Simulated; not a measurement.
# Hg2Mn2, PBE: a self-consistent calculation at fixed positions

Program: an electronic-structure code (development build), plane waves with its own PAW datasets. The cell is strained, with displaced atoms. It was generated, and needn't be a real material.

## Input

Lengths are in Å, energies in eV and positions fractional. Keys for the starting density, mixing and convergence are left out.

```yaml
crystal:
  lattice:
    - [6.306647, 0.111472, -0.00114]
    - [0.055736, 3.209553, -0.026766]
    - [-0.000575, -0.026969, 3.312207]
  atoms:
    - { symbol: Hg, position: [0.99972, 0.973324, 0.985808] }
    - { symbol: Hg, position: [0.500933, 0.972467, 0.003153] }
    - { symbol: Mn, position: [0.256034, 0.498154, 0.499373] }
    - { symbol: Mn, position: [0.75434, 0.483394, 0.493559] }
kpoints:
  mp_grid: { grid: [3, 6, 5], shift: [0.0, 0.0, 0.5] }
magnetization:
  spin_polarized: false
scf:
  occupations: { method: fermi_dirac }
  lower_state_search: "off"
hamiltonian:
  pseudopotentials: { kind: paw }
  xc: pbe
basis:
  ecutwfc: 420
```

## Result

- Free energy: -35420.8268 eV per cell, -8855.2067 eV per atom (its zero depends on the PAW datasets)
- Energy extrapolated to zero smearing: -35420.6629 eV per cell
- Valence electrons: 70
- k-points at the start of the run: 46
- Spin: not polarised

Electrons near each atom are the smooth valence density's integral over a sphere (radii in Å: Hg 1.40, Mn 1.40). The spheres may overlap, only waves up to 11 Å⁻¹ are summed, and the values aren't ionic charges.

| Atom | Electrons |
|---|---|
| Hg 1 | 18.75 |
| Hg 2 | 18.75 |
| Mn 3 | 14.27 |
| Mn 4 | 14.27 |

Long-wave Fourier components of the smooth valence density, as its integral over the cell times exp(-iG·r), in electrons:

| h k l | d, Å | Re | Im |
|---|---|---|---|
| 1 0 0 | 6.304 | -0.15 | 0.14 |
| 0 0 1 | 3.312 | 4.87 | 0.45 |
| 0 1 0 | 3.208 | 4.38 | 3.22 |
| 2 0 0 | 3.152 | 4.62 | 1.29 |
| 1 0 1 | 2.932 | 0.44 | 1.42 |
| 1 0 -1 | 2.932 | -0.31 | -1.23 |
| 1 1 0 | 2.900 | 1.06 | 0.05 |
| 1 -1 0 | 2.819 | -0.79 | 0.23 |
| 0 1 -1 | 2.323 | 36.1 | 3.19 |
| 2 1 0 | 2.289 | 35.4 | 2.98 |
| 0 1 1 | 2.285 | 35.1 | 5.15 |
| 2 0 1 | 2.283 | 35.5 | -0.16 |
| 2 0 -1 | 2.283 | 35.5 | -2.20 |
| 2 -1 0 | 2.210 | 33.9 | -5.12 |

This state isn't known to be the ground state.
